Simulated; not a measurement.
# AsPdHf, PBE: a self-consistent calculation at fixed positions

Program: an electronic-structure code (development build), plane waves with its own PAW datasets. The cell is a known structure type with other elements put in, then strained and with its atoms displaced. It was generated, and needn't be a real material.

## Input

Lengths are in Å, energies in eV and positions fractional. Keys for the starting density, mixing and convergence are left out.

```yaml
crystal:
  lattice:
    - [1.893856, 3.281834, 0.007148]
    - [-1.897328, 3.283838, 0.007395]
    - [-0.000401, 0.013615, 6.148479]
  atoms:
    - { symbol: As, position: [0.361422, 0.306334, 0.218283] }
    - { symbol: Pd, position: [0.234566, 0.392183, 0.631791] }
    - { symbol: Hf, position: [0.998249, 0.983449, 0.05316] }
kpoints:
  mp_grid: { grid: [6, 6, 3], shift: [0.0, 0.0, 0.5] }
magnetization:
  spin_polarized: false
scf:
  occupations: { method: fermi_dirac }
  lower_state_search: "off"
hamiltonian:
  pseudopotentials: { kind: paw }
  xc: pbe
basis:
  ecutwfc: 420
```

## Result

- Free energy: -27549.2482 eV per cell, -9183.0827 eV per atom (its zero depends on the PAW datasets)
- Energy extrapolated to zero smearing: -27549.2182 eV per cell
- Valence electrons: 59
- k-points at the start of the run: 56
- Spin: not polarised

Electrons near each atom are the smooth valence density's integral over a sphere (radii in Å: As 1.40, Pd 1.40, Hf 1.40). The spheres may overlap, only waves up to 11 Å⁻¹ are summed, and the values aren't ionic charges.

| Atom | Electrons |
|---|---|
| As 1 | 14.68 |
| Pd 2 | 16.95 |
| Hf 3 | 24.15 |

Long-wave Fourier components of the smooth valence density, as its integral over the cell times exp(-iG·r), in electrons:

| h k l | d, Å | Re | Im |
|---|---|---|---|
| 0 0 1 | 6.148 | 13.6 | -8.91 |
| 0 1 0 | 3.285 | 4.80 | -15.9 |
| 1 1 0 | 3.283 | 4.20 | 20.3 |
| 1 0 0 | 3.282 | 12.6 | -20.4 |
| 0 0 2 | 3.074 | 3.29 | -27.0 |
| 1 1 1 | 2.901 | 23.4 | -8.47 |
| 0 1 1 | 2.900 | 17.9 | -4.15 |
| 1 0 1 | 2.898 | 15.0 | 7.66 |
| 0 1 -1 | 2.894 | 24.4 | 13.2 |
| 1 0 -1 | 2.893 | 12.9 | 4.75 |
| 1 1 -1 | 2.891 | 17.1 | 4.74 |
| 1 1 2 | 2.249 | 25.0 | -6.58 |
| 0 1 2 | 2.247 | 6.36 | 7.79 |
| 1 0 2 | 2.246 | 4.56 | -0.91 |

This state isn't known to be the ground state.
